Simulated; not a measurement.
# VRu, PBE: a self-consistent calculation at fixed positions

Program: an electronic-structure code (development build), plane waves with its own PAW datasets. The cell matches entry 1528182 of the Crystallography Open Database, at 1.030 times its volume per atom.

## Input

Lengths are in Å, energies in eV and positions fractional. Keys for the starting density, mixing and convergence are left out.

```yaml
crystal:
  lattice:
    - [2.972742, 0.0, 0.0]
    - [0.0, 2.972742, 0.0]
    - [0.0, 0.0, 3.156519]
  atoms:
    - { symbol: V, position: [0.5, 0.5, 0.5] }
    - { symbol: Ru, position: [0.0, 0.0, 0.0] }
kpoints:
  mp_grid: { grid: [6, 6, 6], shift: [0.0, 0.0, 0.5] }
magnetization:
  spin_polarized: false
scf:
  occupations: { method: fermi_dirac }
  lower_state_search: "off"
hamiltonian:
  pseudopotentials: { kind: paw }
  xc: pbe
basis:
  ecutwfc: 420
```

## Result

- Free energy: -8791.5811 eV per cell, -4395.7906 eV per atom (its zero depends on the PAW datasets)
- Energy extrapolated to zero smearing: -8791.5257 eV per cell
- Valence electrons: 29
- k-points at the start of the run: 30
- Spin: not polarised

Electrons near each atom are the smooth valence density's integral over a sphere (radii in Å: V 1.40, Ru 1.40). The spheres may overlap, only waves up to 11 Å⁻¹ are summed, and the values aren't ionic charges.

| Atom | Electrons |
|---|---|
| V 1 | 12.45 |
| Ru 2 | 15.30 |

Long-wave Fourier components of the smooth valence density, as its integral over the cell times exp(-iG·r), in electrons:

| h k l | d, Å | Re | Im |
|---|---|---|---|
| 0 0 1 | 3.156 | 1.46 | 0.00 |
| 0 1 0 | 2.973 | 1.29 | 0.00 |
| 1 0 0 | 2.973 | 1.29 | 0.00 |
| 0 1 1 | 2.164 | 12.7 | 0.00 |
| 0 1 -1 | 2.164 | 12.7 | 0.00 |
| 1 0 1 | 2.164 | 12.7 | 0.00 |
| 1 0 -1 | 2.164 | 12.7 | 0.00 |
| 1 1 0 | 2.102 | 12.2 | 0.00 |
| 1 -1 0 | 2.102 | 12.2 | 0.00 |
| 1 1 1 | 1.750 | -0.30 | 0.00 |
| 1 1 -1 | 1.750 | -0.30 | 0.00 |
| 1 -1 1 | 1.750 | -0.30 | 0.00 |
| 1 -1 -1 | 1.750 | -0.30 | 0.00 |
| 0 0 2 | 1.578 | 7.54 | 0.00 |

This state isn't known to be the ground state.
